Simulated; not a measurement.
# Ta2F7SrLi2, r2SCAN: a self-consistent calculation at fixed positions

Program: an electronic-structure code (development build), plane waves with its own PAW datasets. The cell is a known structure type with other elements put in, at an estimated volume, with no exact symmetry. It was generated, and needn't be a real material.

## Input

Lengths are in Å, energies in eV and positions fractional. Keys for the starting density, mixing and convergence are left out.

```yaml
crystal:
  lattice:
    - [0.02435359, 4.01243429, -0.16600653]
    - [4.22564075, 0.02435359, 0.08307095]
    - [1.93361267, 2.40084855, -9.92137575]
  atoms:
    - { symbol: Ta, position: [0.359209, 0.414767, 0.237755] }
    - { symbol: Ta, position: [0.643338, 0.649095, 0.76333] }
    - { symbol: F, position: [0.319269, 0.250706, 0.443919] }
    - { symbol: F, position: [0.690156, 0.688993, 0.565821] }
    - { symbol: F, position: [0.552178, 0.112474, 0.811022] }
    - { symbol: F, position: [0.109387, 0.514381, 0.814651] }
    - { symbol: F, position: [0.447902, 0.942688, 0.188744] }
    - { symbol: F, position: [0.915487, 0.398022, 0.203318] }
    - { symbol: Sr, position: [0.024018, 0.965068, 0.006766] }
    - { symbol: F, position: [0.543731, 0.511152, 0.988195] }
    - { symbol: Li, position: [0.75124, 0.201418, 0.487073] }
    - { symbol: Li, position: [0.234414, 0.697253, 0.502125] }
kpoints:
  mp_grid: { grid: [5, 4, 2], shift: [0.0, 0.5, 0.5] }
magnetization:
  spin_polarized: false
scf:
  occupations: { method: gaussian, width: 0.0619 }
  lower_state_search: "off"
hamiltonian:
  pseudopotentials: { kind: paw }
  xc: r2scan
basis:
  ecutwfc: 500
```

## Result

- Free energy: -29526.3102 eV per cell, -2460.5259 eV per atom (its zero depends on the PAW datasets)
- Energy extrapolated to zero smearing: -29526.2988 eV per cell
- Valence electrons: 91
- k-points at the start of the run: 20
- Spin: not polarised

Electrons near each atom are the smooth valence density's integral over a sphere (radii in Å: Ta 1.40, F 0.96, Sr 1.40, Li 1.40). The spheres may overlap, only waves up to 11 Å⁻¹ are summed, and the values aren't ionic charges.

| Atom | Electrons |
|---|---|
| Ta 1 | 11.46 |
| Ta 2 | 11.32 |
| F 3 | 6.77 |
| F 4 | 6.79 |
| F 5 | 6.78 |
| F 6 | 6.78 |
| F 7 | 6.77 |
| F 8 | 6.83 |
| Sr 9 | 7.99 |
| F 10 | 6.74 |
| Li 11 | 2.90 |
| Li 12 | 2.82 |

Long-wave Fourier components of the smooth valence density, as its integral over the cell times exp(-iG·r), in electrons:

| h k l | d, Å | Re | Im |
|---|---|---|---|
| 0 0 1 | 9.850 | 9.23 | 0.07 |
| 0 0 2 | 4.925 | -11.1 | 1.41 |
| 0 1 0 | 4.163 | -15.8 | -0.91 |
| 0 1 1 | 4.096 | -13.0 | -0.08 |
| 1 0 1 | 3.986 | -12.1 | -0.92 |
| 1 0 0 | 3.862 | -16.3 | -0.01 |
| 0 1 -1 | 3.618 | 13.9 | 2.07 |
| 1 0 2 | 3.547 | 13.5 | -0.36 |
| 0 1 2 | 3.489 | 17.8 | 0.50 |
| 1 0 -1 | 3.302 | 14.1 | 1.36 |
| 0 0 3 | 3.283 | -21.2 | 2.19 |
| 0 1 -2 | 2.940 | -0.30 | 3.90 |
| 1 0 3 | 2.928 | 4.39 | 2.34 |
| 1 1 1 | 2.926 | 8.91 | -3.77 |

This state isn't known to be the ground state.
